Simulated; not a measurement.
# Sm3RuAs4S4, PBE: a self-consistent calculation at fixed positions

Program: an electronic-structure code (development build), plane waves with its own PAW datasets. The cell is a crystal's, with a point defect. It was generated, and needn't be a real material.

## Input

Lengths are in Å, energies in eV and positions fractional. Keys for the starting density, mixing and convergence are left out.

```yaml
crystal:
  lattice:
    - [16.415996, -0.02986, -0.043648]
    - [-0.006725, 3.718164, -0.005555]
    - [-0.009963, -0.00563, 3.78376]
  atoms:
    - { symbol: Sm, position: [0.354064, 0.248958, 0.24057] }
    - { symbol: Ru, position: [0.14615, 0.733002, 0.729854] }
    - { symbol: Sm, position: [0.857285, 0.267314, 0.260782] }
    - { symbol: Sm, position: [0.645009, 0.755619, 0.746741] }
    - { symbol: As, position: [0.501589, 0.253608, 0.796129] }
    - { symbol: As, position: [0.003114, 0.745978, 0.309028] }
    - { symbol: As, position: [0.999172, 0.254604, 0.71619] }
    - { symbol: As, position: [0.500818, 0.739341, 0.210637] }
    - { symbol: S, position: [0.190494, 0.242167, 0.256337] }
    - { symbol: S, position: [0.316066, 0.739223, 0.771944] }
    - { symbol: S, position: [0.688627, 0.243816, 0.241609] }
    - { symbol: S, position: [0.815519, 0.754091, 0.746346] }
kpoints:
  mp_grid: { grid: [2, 5, 5], shift: [0.5, 0.0, 0.5] }
magnetization:
  spin_polarized: false
scf:
  occupations: { method: fermi_dirac }
  lower_state_search: "off"
hamiltonian:
  pseudopotentials: { kind: paw }
  xc: pbe
basis:
  ecutwfc: 420
```

## Result

- Free energy: -53642.5379 eV per cell, -4470.2115 eV per atom (its zero depends on the PAW datasets)
- Energy extrapolated to zero smearing: -53641.4351 eV per cell
- Valence electrons: 148
- k-points at the start of the run: 25
- Spin: not polarised

Electrons near each atom are the smooth valence density's integral over a sphere (radii in Å: Sm 1.40, Ru 1.40, As 1.40, S 1.32). The spheres may overlap, only waves up to 11 Å⁻¹ are summed, and the values aren't ionic charges.

| Atom | Electrons |
|---|---|
| Sm 1 | 13.87 |
| Ru 2 | 14.64 |
| Sm 3 | 13.86 |
| Sm 4 | 13.83 |
| As 5 | 14.24 |
| As 6 | 14.16 |
| As 7 | 14.16 |
| As 8 | 14.24 |
| S 9 | 5.20 |
| S 10 | 5.42 |
| S 11 | 5.47 |
| S 12 | 5.48 |

Long-wave Fourier components of the smooth valence density, as its integral over the cell times exp(-iG·r), in electrons:

| h k l | d, Å | Re | Im |
|---|---|---|---|
| 1 0 0 | 16.416 | 0.13 | -0.35 |
| 2 0 0 | 8.208 | 26.6 | -0.57 |
| 3 0 0 | 5.472 | -0.35 | 0.84 |
| 4 0 0 | 4.104 | 7.18 | -0.35 |
| 0 0 1 | 3.784 | -1.77 | 1.27 |
| 0 1 0 | 3.718 | -3.39 | 0.92 |
| 1 0 -1 | 3.691 | -14.6 | -1.20 |
| 1 0 1 | 3.683 | -14.1 | 0.84 |
| 1 -1 0 | 3.629 | -2.06 | 0.14 |
| 1 1 0 | 3.623 | -0.24 | 1.02 |
| 2 0 -1 | 3.443 | -29.4 | 1.55 |
| 2 0 1 | 3.429 | 28.7 | 1.85 |
| 2 -1 0 | 3.392 | -30.9 | -0.21 |
| 2 1 0 | 3.382 | 28.3 | -0.76 |

This state isn't known to be the ground state.
